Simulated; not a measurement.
# SrCoO3, revPBE0: a self-consistent calculation at fixed positions

Program: an electronic-structure code (development build), plane waves with its own PAW datasets. The cell is a known structure type with other elements put in, at an estimated volume. It was generated, and needn't be a real material.

## Input

Lengths are in Å, energies in eV and positions fractional. Keys for the starting density, mixing and convergence are left out.

```yaml
crystal:
  lattice:
    - [3.97652855, 0.0, 0.0]
    - [0.0, 3.97652855, 0.0]
    - [0.0, 0.0, 3.97652855]
  atoms:
    - { symbol: Sr, position: [0.5, 0.5, 0.5] }
    - { symbol: Co, position: [0.0, 0.0, 0.0], spin: 3.0 }
    - { symbol: O, position: [0.5, 0.0, 0.0] }
    - { symbol: O, position: [0.0, 0.5, 0.0] }
    - { symbol: O, position: [0.0, 0.0, 0.5] }
kpoints:
  mp_grid: { grid: [5, 5, 5], shift: [0, 0, 0] }
magnetization:
  spin_polarized: true
scf:
  occupations: { method: fermi_dirac }
hamiltonian:
  pseudopotentials: { kind: paw }
  xc: revpbe0
basis:
  ecutwfc: 420
```

## Result

- Free energy: -10382.3300 eV per cell, -2076.4660 eV per atom (its zero depends on the PAW datasets)
- Energy extrapolated to zero smearing: -10382.3275 eV per cell
- Valence electrons: 45
- k-points at the start of the run: 10
- Spin: collinear
- Total spin moment of the cell: about 3.0 μB

Electrons near each atom are the smooth valence density's integral over a sphere (radii in Å: Sr 1.40, Co 1.39, O 0.95). The spheres may overlap, only waves up to 11 Å⁻¹ are summed, and the values aren't ionic charges. The spin moments are the program's own, from other spheres that don't overlap.

| Atom | Electrons | Spin moment, μB |
|---|---|---|
| Sr 1 | 7.98 | 0.00 |
| Co 2 | 16.78 | 2.80 |
| O 3 | 5.65 | 0.09 |
| O 4 | 5.63 | -0.12 |
| O 5 | 5.65 | 0.09 |

Long-wave Fourier components of the smooth valence density, as its integral over the cell times exp(-iG·r), in electrons:

| h k l | d, Å | Re | Im |
|---|---|---|---|
| 0 0 1 | 3.977 | 12.8 | 0.00 |
| 0 1 0 | 3.977 | 12.8 | 0.00 |
| 1 0 0 | 3.977 | 12.8 | 0.00 |
| 0 1 1 | 2.812 | 11.7 | 0.00 |
| 0 1 -1 | 2.812 | 11.7 | 0.00 |
| 1 0 1 | 2.812 | 11.7 | 0.00 |
| 1 0 -1 | 2.812 | 11.8 | 0.00 |
| 1 1 0 | 2.812 | 11.7 | 0.00 |
| 1 -1 0 | 2.812 | 11.7 | 0.00 |
| 1 1 1 | 2.296 | -3.41 | 0.00 |
| 1 1 -1 | 2.296 | -3.35 | 0.00 |
| 1 -1 1 | 2.296 | -3.41 | 0.00 |
| 1 -1 -1 | 2.296 | -3.35 | 0.00 |
| 0 0 2 | 1.988 | 20.6 | 0.00 |

This state isn't known to be the ground state. A hybrid can settle in a wrong state on a partly filled d or f shell, so these values are doubtful.
